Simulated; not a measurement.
# Si24La12, r2SCAN: a self-consistent calculation at fixed positions

Program: an electronic-structure code (development build), plane waves with its own PAW datasets. The cell is a slab in vacuum. It was generated, and needn't be a real material.

## Input

Lengths are in Å, energies in eV and positions fractional. Keys for the starting density, mixing and convergence are left out.

```yaml
crystal:
  lattice:
    - [4.247541, 0.0, 0.0]
    - [2.124011, 7.140674, 0.0]
    - [0.0, 0.0, 36.110152]
  atoms:
    - { symbol: Si, position: [0.515648, 0.993438, 0.105742] }
    - { symbol: Si, position: [0.547745, 0.845496, 0.22093] }
    - { symbol: Si, position: [0.697077, 0.649506, 0.337686] }
    - { symbol: Si, position: [0.794766, 0.469999, 0.445152] }
    - { symbol: Si, position: [0.823416, 0.298216, 0.553714] }
    - { symbol: Si, position: [0.922884, 0.129201, 0.665991] }
    - { symbol: Si, position: [0.649582, 0.636285, 0.023171] }
    - { symbol: Si, position: [0.824656, 0.465022, 0.137689] }
    - { symbol: Si, position: [0.839305, 0.257682, 0.246044] }
    - { symbol: Si, position: [0.987988, 0.073808, 0.359684] }
    - { symbol: Si, position: [0.046804, 0.925389, 0.473047] }
    - { symbol: Si, position: [0.111307, 0.745648, 0.586616] }
    - { symbol: Si, position: [0.842149, 0.324797, 0.005242] }
    - { symbol: Si, position: [0.907519, 0.16306, 0.118811] }
    - { symbol: Si, position: [0.040327, 0.977117, 0.230888] }
    - { symbol: Si, position: [0.085795, 0.7724, 0.341736] }
    - { symbol: Si, position: [0.245052, 0.635762, 0.453047] }
    - { symbol: Si, position: [0.314878, 0.429978, 0.566181] }
    - { symbol: Si, position: [0.691921, 0.667943, 0.088533] }
    - { symbol: Si, position: [0.790189, 0.481131, 0.201754] }
    - { symbol: Si, position: [0.820387, 0.352919, 0.313705] }
    - { symbol: Si, position: [0.917748, 0.17211, 0.425502] }
    - { symbol: Si, position: [0.961768, 0.007847, 0.537245] }
    - { symbol: Si, position: [0.125466, 0.805056, 0.65312] }
    - { symbol: La, position: [0.034601, 0.903639, 0.040141] }
    - { symbol: La, position: [0.111857, 0.75134, 0.15532] }
    - { symbol: La, position: [0.209969, 0.580303, 0.264857] }
    - { symbol: La, position: [0.313558, 0.395633, 0.378259] }
    - { symbol: La, position: [0.398254, 0.229408, 0.491823] }
    - { symbol: La, position: [0.51904, 0.042069, 0.605366] }
    - { symbol: La, position: [0.26489, 0.436617, 0.067385] }
    - { symbol: La, position: [0.35062, 0.229449, 0.181746] }
    - { symbol: La, position: [0.493329, 0.040953, 0.293015] }
    - { symbol: La, position: [0.54507, 0.85428, 0.408854] }
    - { symbol: La, position: [0.640209, 0.688911, 0.516999] }
    - { symbol: La, position: [0.778868, 0.504735, 0.631808] }
kpoints:
  mp_grid: { grid: [5, 3, 1], shift: [0.5, 0.0, 0.0] }
magnetization:
  spin_polarized: false
scf:
  occupations: { method: fermi_dirac, width: 0.0147 }
  lower_state_search: "off"
hamiltonian:
  pseudopotentials: { kind: paw }
  xc: r2scan
basis:
  ecutwfc: 500
```

## Result

- Free energy: -90528.1142 eV per cell, -2514.6698 eV per atom (its zero depends on the PAW datasets)
- Energy extrapolated to zero smearing: -90528.1088 eV per cell
- Valence electrons: 228
- k-points at the start of the run: 8
- Spin: not polarised

Electrons near each atom are the smooth valence density's integral over a sphere (radii in Å: Si 1.40, La 1.40). The spheres may overlap, only waves up to 11 Å⁻¹ are summed, and the values aren't ionic charges.

| Atom | Electrons |
|---|---|
| Si 1 | 3.41 |
| Si 2 | 3.61 |
| Si 3 | 3.79 |
| Si 4 | 3.65 |
| Si 5 | 3.83 |
| Si 6 | 3.13 |
| Si 7 | 3.55 |
| Si 8 | 3.82 |
| Si 9 | 3.83 |
| Si 10 | 3.53 |
| Si 11 | 3.70 |
| Si 12 | 3.48 |
| Si 13 | 3.04 |
| Si 14 | 3.48 |
| Si 15 | 3.92 |
| Si 16 | 3.81 |
| Si 17 | 3.73 |
| Si 18 | 3.67 |
| Si 19 | 3.78 |
| Si 20 | 3.70 |
| Si 21 | 3.50 |
| Si 22 | 3.60 |
| Si 23 | 3.67 |
| Si 24 | 3.30 |
| La 25 | 8.23 |
| La 26 | 8.28 |
| La 27 | 8.26 |
| La 28 | 8.29 |
| La 29 | 8.32 |
| La 30 | 8.27 |
| La 31 | 8.37 |
| La 32 | 8.39 |
| La 33 | 8.30 |
| La 34 | 8.35 |
| La 35 | 8.29 |
| La 36 | 8.21 |

Long-wave Fourier components of the smooth valence density, as its integral over the cell times exp(-iG·r), in electrons:

| h k l | d, Å | Re | Im |
|---|---|---|---|
| 0 0 1 | 36.110 | -47.4 | -77.9 |
| 0 0 2 | 18.055 | 21.8 | -41.1 |
| 0 0 3 | 12.037 | 2.32 | -0.08 |
| 0 0 4 | 9.027 | -9.82 | -14.4 |
| 0 0 5 | 7.222 | 8.73 | -18.8 |
| 0 1 0 | 7.141 | -3.63 | 2.71 |
| 0 1 1 | 7.005 | -3.34 | 4.87 |
| 0 1 -1 | 7.005 | -4.42 | 0.19 |
| 0 1 2 | 6.640 | -0.98 | 6.01 |
| 0 1 -2 | 6.640 | -3.65 | 1.64 |
| 0 1 3 | 6.141 | 4.55 | 5.84 |
| 0 1 -3 | 6.141 | -5.12 | -0.43 |
| 0 0 6 | 6.018 | 4.06 | -1.15 |
| 0 1 4 | 5.601 | 4.99 | 0.66 |

This state isn't known to be the ground state.
